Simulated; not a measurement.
# Au2TmIn, PBE: a self-consistent calculation at fixed positions

Program: an electronic-structure code (development build), plane waves with its own PAW datasets. The cell is strained, with displaced atoms. It was generated, and needn't be a real material.

## Input

Lengths are in Å, energies in eV and positions fractional. Keys for the starting density, mixing and convergence are left out.

```yaml
crystal:
  lattice:
    - [0.037721, 3.393347, 3.515139]
    - [3.289189, 0.133206, 3.419654]
    - [3.369815, 3.378488, 0.05258]
  atoms:
    - { symbol: Au, position: [0.18364, 0.288792, 0.290507] }
    - { symbol: Au, position: [0.802157, 0.722078, 0.721889] }
    - { symbol: Tm, position: [0.525027, 0.427831, 0.571974] }
    - { symbol: In, position: [0.082291, 0.974062, 0.906246] }
kpoints:
  mp_grid: { grid: [5, 5, 5], shift: [0.0, 0.5, 0.0] }
magnetization:
  spin_polarized: false
scf:
  occupations: { method: fermi_dirac }
  lower_state_search: "off"
hamiltonian:
  pseudopotentials: { kind: paw }
  xc: pbe
basis:
  ecutwfc: 420
```

## Result

- Free energy: -44808.3790 eV per cell, -11202.0948 eV per atom (its zero depends on the PAW datasets)
- Energy extrapolated to zero smearing: -44808.1852 eV per cell
- Valence electrons: 74
- k-points at the start of the run: 63
- Spin: not polarised

Electrons near each atom are the smooth valence density's integral over a sphere (radii in Å: Au 1.40, Tm 1.40, In 1.40). The spheres may overlap, only waves up to 11 Å⁻¹ are summed, and the values aren't ionic charges.

| Atom | Electrons |
|---|---|
| Au 1 | 18.17 |
| Au 2 | 18.04 |
| Tm 3 | 21.21 |
| In 4 | 11.82 |

Long-wave Fourier components of the smooth valence density, as the integral over the cell of the density times exp(-iG·r), in electrons:

| h k l | d, Å | Re | Im |
|---|---|---|---|
| 1 1 1 | 3.961 | -7.37 | 4.93 |
| 1 0 0 | 3.898 | 0.49 | -1.25 |
| 0 0 1 | 3.881 | -14.5 | 13.2 |
| 0 1 0 | 3.755 | -12.8 | -6.10 |
| 1 1 0 | 3.438 | -1.62 | 1.77 |
| 1 0 1 | 3.315 | -3.29 | -9.14 |
| 0 1 1 | 3.309 | -0.46 | 7.31 |
| 2 1 1 | 2.441 | 36.8 | -5.63 |
| 1 0 -1 | 2.401 | 30.9 | -0.10 |
| 1 1 2 | 2.385 | 32.7 | -4.59 |
| 1 2 1 | 2.368 | 35.7 | 5.12 |
| 0 1 -1 | 2.336 | 31.2 | 8.20 |
| 1 -1 0 | 2.301 | 29.7 | -9.94 |
| 2 1 0 | 2.086 | -16.4 | -5.97 |

This state isn't known to be the ground state. Spin polarisation was switched off, and a magnetic state may lie much lower.
